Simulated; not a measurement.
# Ga4Ni2Tb2, a composed functional: a self-consistent calculation at fixed positions

Program: an electronic-structure code (development build), plane waves with its own PAW datasets. The cell is a known structure type with other elements put in, at an estimated volume. It was generated, and needn't be a real material.

## Input

Lengths are in Å, energies in eV and positions fractional. Keys for the starting density, mixing and convergence are left out.

```yaml
crystal:
  lattice:
    - [4.17122, 0.0, 0.0]
    - [2.08561, -8.305469, 0.0]
    - [0.0, 0.0, -4.093225]
  atoms:
    - { symbol: Ga, position: [0.4508, 0.0984, 0.75] }
    - { symbol: Ga, position: [0.5492, 0.9016, 0.25] }
    - { symbol: Ga, position: [0.7482, 0.5036, 0.75] }
    - { symbol: Ga, position: [0.2518, 0.4964, 0.25] }
    - { symbol: Ni, position: [0.3167, 0.3666, 0.75] }
    - { symbol: Ni, position: [0.6833, 0.6334, 0.25] }
    - { symbol: Tb, position: [0.105, 0.79, 0.75] }
    - { symbol: Tb, position: [0.895, 0.21, 0.25] }
kpoints:
  mp_grid: { grid: [5, 2, 5], shift: [0.0, 0.5, 0.0] }
magnetization:
  spin_polarized: false
scf:
  occupations: { method: fermi_dirac }
  lower_state_search: standard
hamiltonian:
  pseudopotentials: { kind: paw }
  xc: { exchange: r2scan, correlation: pbe }
basis:
  ecutwfc: 500
```

## Result

- Free energy: -46753.0065 eV per cell, -5844.1258 eV per atom (its zero depends on the PAW datasets)
- Energy extrapolated to zero smearing: -46752.8719 eV per cell
- Valence electrons: 126
- k-points at the start of the run: 15
- Spin: not polarised

Electrons near each atom are the smooth valence density's integral over a sphere (radii in Å: Ga 1.40, Ni 1.38, Tb 1.40). The spheres may overlap, only waves up to 11 Å⁻¹ are summed, and the values aren't ionic charges.

| Atom | Electrons |
|---|---|
| Ga 1 | 12.32 |
| Ga 2 | 12.32 |
| Ga 3 | 12.39 |
| Ga 4 | 12.39 |
| Ni 5 | 18.04 |
| Ni 6 | 18.04 |
| Tb 7 | 16.78 |
| Tb 8 | 16.78 |

Long-wave Fourier components of the smooth valence density, as its integral over the cell times exp(-iG·r), in electrons:

| h k l | d, Å | Re | Im |
|---|---|---|---|
| 0 1 0 | 8.306 | -18.9 | 0.00 |
| 0 2 0 | 4.153 | -0.12 | 0.00 |
| 1 0 0 | 4.046 | -10.6 | 0.00 |
| 1 1 0 | 4.046 | -10.6 | 0.00 |
| 0 1 1 | 3.672 | 7.79 | 0.00 |
| 0 1 -1 | 3.672 | -7.79 | 0.00 |
| 1 2 0 | 3.332 | 6.54 | 0.00 |
| 1 -1 0 | 3.332 | 6.52 | 0.00 |
| 0 2 1 | 2.915 | -19.8 | 0.00 |
| 0 2 -1 | 2.915 | 19.8 | 0.00 |
| 1 0 1 | 2.877 | 25.7 | 0.00 |
| 1 0 -1 | 2.877 | -25.7 | 0.00 |
| 1 1 1 | 2.877 | -25.7 | 0.00 |
| 1 1 -1 | 2.877 | 25.7 | 0.00 |

This state isn't known to be the ground state.
